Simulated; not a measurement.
# Mg2Sb2Lu, PBE with spin-orbit coupling: a self-consistent calculation at fixed positions

Program: an electronic-structure code (development build), plane waves with its own PAW datasets. The cell is a known structure type with other elements put in, at an estimated volume. It was generated, and needn't be a real material.

## Input

Lengths are in Å, energies in eV and positions fractional. Keys for the starting density, mixing and convergence are left out.

```yaml
crystal:
  lattice:
    - [4.608687, 0.0, 0.0]
    - [-2.304344, 3.991241, 0.0]
    - [0.0, 0.0, 7.582002]
  atoms:
    - { symbol: Mg, position: [0.3333, 0.6667, 0.6308] }
    - { symbol: Mg, position: [0.6667, 0.3333, 0.3692] }
    - { symbol: Sb, position: [0.6667, 0.3333, 0.7471] }
    - { symbol: Sb, position: [0.3333, 0.6667, 0.2529] }
    - { symbol: Lu, position: [0.0, 0.0, 0.0] }
kpoints:
  mp_grid: { grid: [5, 5, 3], shift: [0.0, 0.0, 0.5] }
magnetization:
  noncollinear: true
  spin_orbit: true
scf:
  occupations: { method: fermi_dirac }
hamiltonian:
  pseudopotentials: { kind: paw_fr }
  xc: pbe
basis:
  ecutwfc: 420
```

## Result

- Free energy: -31573.3606 eV per cell, -6314.6721 eV per atom (its zero depends on the PAW datasets)
- Energy extrapolated to zero smearing: -31573.3168 eV per cell
- Valence electrons: 75
- k-points at the start of the run: 24
- Spin: spinor wavefunctions, with every site's spin moment under 0.01 μB

Electrons near each atom are the smooth valence density's integral over a sphere (radii in Å: Mg 1.40, Sb 1.40, Lu 1.40). The spheres may overlap, only waves up to 11 Å⁻¹ are summed, and the values aren't ionic charges.

| Atom | Electrons |
|---|---|
| Mg 1 | 8.95 |
| Mg 2 | 8.95 |
| Sb 3 | 13.27 |
| Sb 4 | 13.27 |
| Lu 5 | 22.66 |

Long-wave Fourier components of the smooth valence density, as its integral over the cell times exp(-iG·r), in electrons:

| h k l | d, Å | Re | Im |
|---|---|---|---|
| 0 0 1 | 7.582 | 10.1 | 0.00 |
| 0 1 0 | 3.991 | 0.82 | 0.00 |
| 1 0 0 | 3.991 | 0.82 | 0.00 |
| 1 -1 0 | 3.991 | 0.80 | 0.00 |
| 0 0 2 | 3.791 | -3.16 | 0.00 |
| 0 1 1 | 3.532 | 31.8 | 0.00 |
| 0 1 -1 | 3.532 | 16.0 | 0.00 |
| 1 0 1 | 3.532 | 16.0 | 0.00 |
| 1 0 -1 | 3.532 | 31.8 | 0.00 |
| 1 -1 1 | 3.532 | 31.8 | 0.00 |
| 1 -1 -1 | 3.532 | 16.0 | 0.00 |
| 0 1 2 | 2.749 | 36.0 | 0.00 |
| 0 1 -2 | 2.749 | 13.8 | 0.00 |
| 1 0 2 | 2.749 | 13.8 | 0.00 |

This state isn't known to be the ground state.
